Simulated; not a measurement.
# Bi8I, r2SCAN: a self-consistent calculation at fixed positions

Program: an electronic-structure code (development build), plane waves with its own PAW datasets. The system is an isolated atom, molecule or cluster in a periodic box.

## Input

Lengths are in Å, energies in eV and positions fractional. Keys for the starting density, mixing and convergence are left out.

```yaml
crystal:
  lattice:
    - [14.578856, 0.0, 0.0]
    - [0.0, 14.713993, 0.0]
    - [0.0, 0.0, 15.296262]
  atoms:
    - { symbol: Bi, position: [0.418844389, 0.710820469, 0.589812979], spin: 0.111 }
    - { symbol: Bi, position: [0.296516513, 0.522209108, 0.371787652], spin: 0.111 }
    - { symbol: Bi, position: [0.648942318, 0.683881496, 0.484312208], spin: 0.111 }
    - { symbol: Bi, position: [0.527379067, 0.496744204, 0.26930452], spin: 0.111 }
    - { symbol: Bi, position: [0.465136056, 0.506030915, 0.73069548], spin: 0.111 }
    - { symbol: Bi, position: [0.342983276, 0.313720439, 0.521790342], spin: 0.111 }
    - { symbol: Bi, position: [0.703483487, 0.480593724, 0.62079151], spin: 0.111 }
    - { symbol: Bi, position: [0.583453499, 0.289179531, 0.418177034], spin: 0.111 }
    - { symbol: I, position: [0.494617051, 0.499251259, 0.506269616], spin: 0.111 }
kpoints:
  mp_grid: { grid: [1, 1, 1], shift: [0.0, 0.0, 0.0] }
magnetization:
  spin_polarized: true
scf:
  occupations: { method: fermi_dirac, width: 0.013 }
hamiltonian:
  pseudopotentials: { kind: paw }
  xc: r2scan
basis:
  ecutwfc: 500
```

## Result

- Free energy: -106803.3611 eV per cell, -11867.0401 eV per atom (its zero depends on the PAW datasets)
- Energy extrapolated to zero smearing: -106803.3601 eV per cell
- Valence electrons: 137
- k-points at the start of the run: 1
- Spin: collinear
- Total spin moment of the cell: about 1.0 μB

Electrons near each atom are the smooth valence density's integral over a sphere (radii in Å: Bi 1.40, I 1.40). The spheres may overlap, only waves up to 11 Å⁻¹ are summed, and the values aren't ionic charges. The spin moments are the program's own, from other spheres that don't overlap.

| Atom | Electrons | Spin moment, μB |
|---|---|---|
| Bi 1 | 12.64 | 1.23 |
| Bi 2 | 12.62 | -1.16 |
| Bi 3 | 12.64 | -1.17 |
| Bi 4 | 12.63 | 1.34 |
| Bi 5 | 12.61 | -1.00 |
| Bi 6 | 12.64 | 1.28 |
| Bi 7 | 12.64 | 1.24 |
| Bi 8 | 12.63 | -1.29 |
| I 9 | 14.98 | 0.16 |

Long-wave Fourier components of the smooth valence density, as its integral over the cell times exp(-iG·r), in electrons:

| h k l | d, Å | Re | Im |
|---|---|---|---|
| 0 0 1 | 15.296 | -94.7 | 1.35 |
| 0 1 0 | 14.714 | -93.0 | 0.34 |
| 1 0 0 | 14.579 | -95.2 | -1.45 |
| 0 1 1 | 10.604 | 47.2 | -0.19 |
| 0 1 -1 | 10.604 | 65.8 | 0.82 |
| 1 0 1 | 10.553 | 58.6 | -0.93 |
| 1 0 -1 | 10.553 | 66.1 | 1.37 |
| 1 1 0 | 10.356 | 60.0 | 0.26 |
| 1 -1 0 | 10.356 | 68.2 | 1.91 |
| 1 1 1 | 8.576 | -8.48 | 0.35 |
| 1 1 -1 | 8.576 | -49.5 | 0.08 |
| 1 -1 1 | 8.576 | -42.5 | 0.58 |
| 1 -1 -1 | 8.576 | -42.6 | -1.26 |
| 0 0 2 | 7.648 | 28.2 | -2.93 |

This state isn't known to be the ground state.
